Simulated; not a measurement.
# B3Y, HSE06: a self-consistent calculation at fixed positions

Program: an electronic-structure code (development build), plane waves with its own PAW datasets. The cell is a known structure type with other elements put in, then strained and with its atoms displaced. It was generated, and needn't be a real material.

## Input

Lengths are in Å, energies in eV and positions fractional. Keys for the starting density, mixing and convergence are left out.

```yaml
crystal:
  lattice:
    - [3.635866, -0.00743, -0.018717]
    - [-0.00743, 3.605047, 0.01137]
    - [-0.018717, 0.01137, 3.611034]
  atoms:
    - { symbol: B, position: [0.149391, 0.477224, 0.581011] }
    - { symbol: B, position: [0.527795, 0.939346, 0.477792] }
    - { symbol: B, position: [0.390742, 0.510268, 0.016132] }
    - { symbol: "Y", position: [0.035123, 0.044846, 0.011918] }
kpoints:
  mp_grid: { grid: [3, 3, 3], shift: [0, 0, 0] }
magnetization:
  spin_polarized: false
scf:
  occupations: { method: fermi_dirac }
hamiltonian:
  pseudopotentials: { kind: paw }
  xc: hse06
basis:
  ecutwfc: 420
```

## Result

The hybrid ran on the mesh above. Its free energy and density were then corrected to a 5×5×5 mesh, by adding the change that a PBE run showed between the two meshes.

- Free energy: -4314.4291 eV per cell, -1078.6073 eV per atom (its zero depends on the PAW datasets)
- Valence electrons: 20
- k-points at the start of the run: 14
- Spin: not polarised

Electrons near each atom are the smooth valence density's integral over a sphere (radii in Å: B 1.15, Y 1.40). The spheres may overlap, only waves up to 11 Å⁻¹ are summed, and the values aren't ionic charges.

| Atom | Electrons |
|---|---|
| B 1 | 2.72 |
| B 2 | 2.42 |
| B 3 | 2.83 |
| Y 4 | 9.53 |

Long-wave Fourier components of the smooth valence density, as its integral over the cell times exp(-iG·r), in electrons:

| h k l | d, Å | Re | Im |
|---|---|---|---|
| 1 0 0 | 3.636 | 4.40 | -3.61 |
| 0 0 1 | 3.611 | 5.03 | -0.04 |
| 0 1 0 | 3.605 | 4.41 | -1.39 |
| 1 0 -1 | 2.575 | 3.51 | -1.37 |
| 1 -1 0 | 2.565 | 3.81 | 2.33 |
| 0 1 1 | 2.559 | 3.17 | -2.20 |
| 1 1 0 | 2.555 | 2.90 | -0.94 |
| 1 0 1 | 2.549 | 4.09 | -0.97 |
| 0 1 -1 | 2.543 | 3.02 | -0.49 |
| 1 -1 -1 | 2.103 | 4.29 | 0.22 |
| 1 1 -1 | 2.088 | 4.09 | -0.87 |
| 1 1 1 | 2.083 | 3.49 | -1.60 |
| 1 -1 1 | 2.080 | 3.80 | -0.39 |
| 2 0 0 | 1.818 | 2.07 | -1.08 |

This state isn't known to be the ground state.
